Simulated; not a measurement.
# Ni2As2, r2SCAN +U: a self-consistent calculation at fixed positions

Program: an electronic-structure code (development build), plane waves with its own PAW datasets. The cell is a known structure type with other elements put in, at an estimated volume. It was generated, and needn't be a real material.

## Input

Lengths are in Å, energies in eV and positions fractional. Keys for the starting density, mixing and convergence are left out.

```yaml
crystal:
  lattice:
    - [5.05560133, 2.52780066, 2.52780066]
    - [2.52780066, 5.05560133, 2.52780066]
    - [2.52780066, 2.52780066, 5.05560133]
  atoms:
    - { symbol: Ni, position: [0.0, 0.0, 0.0], spin: 3.0 }
    - { symbol: Ni, position: [0.5, 0.5, 0.5], spin: 3.0 }
    - { symbol: As, position: [0.25, 0.25, 0.25] }
    - { symbol: As, position: [0.75, 0.75, 0.75] }
kpoints:
  mp_grid: { grid: [6, 6, 6], shift: [0.0, 0.0, 0.0] }
magnetization:
  spin_polarized: true
scf:
  occupations: { method: fermi_dirac }
hamiltonian:
  pseudopotentials: { kind: paw }
  xc: r2scan
  hubbard:
    projectors: all-electron-ortho-atomic
    sites: [{ species: Ni, l: d, u_eff: 5.79 }]
basis:
  ecutwfc: 500
```

## Result

- Free energy: -21415.5054 eV per cell, -5353.8763 eV per atom (its zero depends on the PAW datasets)
- Energy extrapolated to zero smearing: -21415.4836 eV per cell
- Valence electrons: 66
- k-points at the start of the run: 32
- Spin: collinear
- Total spin moment of the cell: about 2.2 μB

Electrons near each atom are the smooth valence density's integral over a sphere (radii in Å: Ni 1.38, As 1.40). The spheres may overlap, only waves up to 11 Å⁻¹ are summed, and the values aren't ionic charges. The spin moments are the program's own, from other spheres that don't overlap.

| Atom | Electrons | Spin moment, μB |
|---|---|---|
| Ni 1 | 17.43 | 1.42 |
| Ni 2 | 17.43 | 1.42 |
| As 3 | 14.20 | -0.19 |
| As 4 | 14.20 | -0.19 |

Long-wave Fourier components of the smooth valence density, as the integral over the cell of the density times exp(-iG·r), in electrons:

| h k l | d, Å | Re | Im |
|---|---|---|---|
| 1 0 1 | 2.919 | 6.90 | 0.00 |
| 1 1 0 | 2.919 | 6.90 | 0.00 |
| 0 1 1 | 2.919 | 6.90 | 0.00 |
| 2 2 2 | 2.919 | 6.92 | 0.00 |
| 1 1 2 | 2.528 | 42.3 | 0.00 |
| 1 2 1 | 2.528 | 42.3 | 0.00 |
| 2 1 1 | 2.528 | 42.3 | 0.00 |
| 0 1 -1 | 1.787 | 31.6 | 0.00 |
| 1 0 -1 | 1.787 | 31.6 | 0.00 |
| 1 -1 0 | 1.787 | 31.6 | 0.00 |
| 2 3 3 | 1.787 | 31.6 | 0.00 |
| 3 2 3 | 1.787 | 31.6 | 0.00 |
| 3 3 2 | 1.787 | 31.6 | 0.00 |
| 0 0 2 | 1.524 | 5.65 | 0.00 |

This state isn't known to be the ground state.
